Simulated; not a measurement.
# Y2Te6, PBE: a self-consistent calculation at fixed positions

Program: an electronic-structure code (development build), plane waves with its own PAW datasets. The cell is a known structure type with other elements put in, at an estimated volume. It was generated, and needn't be a real material.

## Input

Lengths are in Å, energies in eV and positions fractional. Keys for the starting density, mixing and convergence are left out.

```yaml
crystal:
  lattice:
    - [4.35808, 0.0, 0.0]
    - [2.17904, -12.876468, 0.0]
    - [0.0, 0.0, -4.359608]
  atoms:
    - { symbol: "Y", position: [0.3298, 0.3404, 0.25] }
    - { symbol: "Y", position: [0.6702, 0.6596, 0.75] }
    - { symbol: Te, position: [0.20566, 0.58868, 0.25] }
    - { symbol: Te, position: [0.79434, 0.41132, 0.75] }
    - { symbol: Te, position: [0.92803, 0.14394, 0.25] }
    - { symbol: Te, position: [0.07197, 0.85606, 0.75] }
    - { symbol: Te, position: [0.42816, 0.14368, 0.75] }
    - { symbol: Te, position: [0.57184, 0.85632, 0.25] }
kpoints:
  mp_grid: { grid: [4, 2, 4], shift: [0.0, 0.0, 0.0] }
magnetization:
  spin_polarized: false
scf:
  occupations: { method: fermi_dirac }
  lower_state_search: "off"
hamiltonian:
  pseudopotentials: { kind: paw }
  xc: pbe
basis:
  ecutwfc: 420
```

## Result

- Free energy: -49584.6383 eV per cell, -6198.0798 eV per atom (its zero depends on the PAW datasets)
- Energy extrapolated to zero smearing: -49584.6252 eV per cell
- Valence electrons: 118
- k-points at the start of the run: 18
- Spin: not polarised

Electrons near each atom are the smooth valence density's integral over a sphere (radii in Å: Y 1.40, Te 1.40). The spheres may overlap, only waves up to 11 Å⁻¹ are summed, and the values aren't ionic charges.

| Atom | Electrons |
|---|---|
| Y 1 | 8.75 |
| Y 2 | 8.75 |
| Te 3 | 14.19 |
| Te 4 | 14.19 |
| Te 5 | 14.04 |
| Te 6 | 14.04 |
| Te 7 | 14.04 |
| Te 8 | 14.04 |

Long-wave Fourier components of the smooth valence density, as its integral over the cell times exp(-iG·r), in electrons:

| h k l | d, Å | Re | Im |
|---|---|---|---|
| 0 1 0 | 12.877 | 0.74 | 0.00 |
| 0 2 0 | 6.438 | -8.18 | 0.00 |
| 1 0 0 | 4.297 | -0.25 | 0.00 |
| 1 1 0 | 4.297 | -0.25 | 0.00 |
| 0 3 0 | 4.292 | -26.6 | 0.00 |
| 0 1 1 | 4.129 | 0.74 | 0.00 |
| 0 1 -1 | 4.129 | -0.74 | 0.00 |
| 1 2 0 | 3.886 | -3.72 | 0.00 |
| 1 -1 0 | 3.886 | -3.72 | 0.00 |
| 0 2 1 | 3.610 | -8.20 | 0.00 |
| 0 2 -1 | 3.610 | 8.20 | 0.00 |
| 1 3 0 | 3.327 | 13.3 | 0.00 |
| 1 -2 0 | 3.327 | 13.3 | 0.00 |
| 0 4 0 | 3.219 | -54.3 | 0.00 |

This state isn't known to be the ground state.
